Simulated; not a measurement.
# LiBi, PBEsol with spin-orbit coupling: a self-consistent calculation at fixed positions

Program: an electronic-structure code (development build), plane waves with its own PAW datasets. The cell is a known structure type with other elements put in, at an estimated volume. It was generated, and needn't be a real material.

## Input

Lengths are in Å, energies in eV and positions fractional. Keys for the starting density, mixing and convergence are left out.

```yaml
crystal:
  lattice:
    - [3.498773, 0.0, 0.0]
    - [0.0, 3.498773, 0.0]
    - [0.0, 0.0, 3.498773]
  atoms:
    - { symbol: Li, position: [0.5, 0.5, 0.5] }
    - { symbol: Bi, position: [0.0, 0.0, 0.0] }
kpoints:
  mp_grid: { grid: [5, 5, 5], shift: [0.5, 0.5, 0.5] }
magnetization:
  noncollinear: true
  spin_orbit: true
scf:
  occupations: { method: gaussian, width: 0.2061 }
hamiltonian:
  pseudopotentials: { kind: paw_fr }
  xc: pbesol
basis:
  ecutwfc: 420
```

## Result

- Free energy: -12486.6749 eV per cell, -6243.3375 eV per atom (its zero depends on the PAW datasets)
- Energy extrapolated to zero smearing: -12486.6633 eV per cell
- Valence electrons: 18
- k-points at the start of the run: 10
- Spin: spinor wavefunctions, with every site's spin moment under 0.01 μB

Electrons near each atom are the smooth valence density's integral over a sphere (radii in Å: Li 1.40, Bi 1.40). The spheres may overlap, only waves up to 11 Å⁻¹ are summed, and the values aren't ionic charges.

| Atom | Electrons |
|---|---|
| Li 1 | 2.65 |
| Bi 2 | 12.93 |

Long-wave Fourier components of the smooth valence density, as its integral over the cell times exp(-iG·r), in electrons:

| h k l | d, Å | Re | Im |
|---|---|---|---|
| 0 0 1 | 3.499 | 7.23 | 0.00 |
| 0 1 0 | 3.499 | 7.23 | 0.00 |
| 1 0 0 | 3.499 | 7.23 | 0.00 |
| 0 1 1 | 2.474 | 7.83 | 0.00 |
| 0 1 -1 | 2.474 | 7.83 | 0.00 |
| 1 0 1 | 2.474 | 7.83 | 0.00 |
| 1 0 -1 | 2.474 | 7.83 | 0.00 |
| 1 1 0 | 2.474 | 7.83 | 0.00 |
| 1 -1 0 | 2.474 | 7.83 | 0.00 |
| 1 1 1 | 2.020 | 2.93 | 0.00 |
| 1 1 -1 | 2.020 | 2.93 | 0.00 |
| 1 -1 1 | 2.020 | 2.93 | 0.00 |
| 1 -1 -1 | 2.020 | 2.93 | 0.00 |
| 0 0 2 | 1.749 | 4.67 | 0.00 |

This state isn't known to be the ground state.
